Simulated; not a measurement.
# CsF4, a composed functional: a self-consistent calculation at fixed positions

Program: an electronic-structure code (development build), plane waves with its own PAW datasets. The system is an isolated atom, molecule or cluster in a periodic box.

## Input

Lengths are in Å, energies in eV and positions fractional. Keys for the starting density, mixing and convergence are left out.

```yaml
crystal:
  lattice:
    - [15.182485, 0.0, 0.0]
    - [0.0, 15.182485, 0.0]
    - [0.0, 0.0, 15.182485]
  atoms:
    - { symbol: Cs, position: [0.5, 0.5, 0.5] }
    - { symbol: F, position: [0.612887267, 0.612887267, 0.612887267] }
    - { symbol: F, position: [0.612887267, 0.387112733, 0.387112733] }
    - { symbol: F, position: [0.387112733, 0.612887267, 0.387112733] }
    - { symbol: F, position: [0.387112733, 0.387112733, 0.612887267] }
kpoints:
  mp_grid: { grid: [1, 1, 1], shift: [0.0, 0.0, 0.0] }
magnetization:
  spin_polarized: false
scf:
  occupations: { method: fermi_dirac, width: 0.0132 }
  lower_state_search: "off"
hamiltonian:
  pseudopotentials: { kind: paw }
  xc: { exchange: { slater: 0.68, rpw86: 0.32 }, correlation: pbe }
total_charge: 1
basis:
  ecutwfc: 420
```

## Result

- Free energy: -8686.8120 eV per cell, -1737.3624 eV per atom (its zero depends on the PAW datasets)
- Energy extrapolated to zero smearing: -8686.7764 eV per cell
- Valence electrons: 36
- k-points at the start of the run: 1
- Spin: not polarised

Electrons near each atom are the smooth valence density's integral over a sphere (radii in Å: Cs 1.40, F 0.96). The spheres may overlap, only waves up to 11 Å⁻¹ are summed, and the values aren't ionic charges.

| Atom | Electrons |
|---|---|
| Cs 1 | 6.58 |
| F 2 | 6.24 |
| F 3 | 6.24 |
| F 4 | 6.24 |
| F 5 | 6.24 |

Long-wave Fourier components of the smooth valence density, as its integral over the cell times exp(-iG·r), in electrons:

| h k l | d, Å | Re | Im |
|---|---|---|---|
| 0 0 1 | 15.182 | -28.7 | 0.00 |
| 0 1 0 | 15.182 | -28.7 | 0.00 |
| 1 0 0 | 15.182 | -28.7 | 0.00 |
| 0 1 1 | 10.736 | 23.2 | 0.00 |
| 0 1 -1 | 10.736 | 23.2 | 0.00 |
| 1 0 1 | 10.736 | 23.2 | 0.00 |
| 1 0 -1 | 10.736 | 23.2 | 0.00 |
| 1 1 0 | 10.736 | 23.2 | 0.00 |
| 1 -1 0 | 10.736 | 23.2 | 0.00 |
| 1 1 1 | 8.766 | -19.0 | -7.42 |
| 1 1 -1 | 8.766 | -19.0 | 7.42 |
| 1 -1 1 | 8.766 | -19.0 | 7.42 |
| 1 -1 -1 | 8.766 | -19.0 | -7.42 |
| 0 0 2 | 7.591 | 11.0 | 0.00 |

This state isn't known to be the ground state.
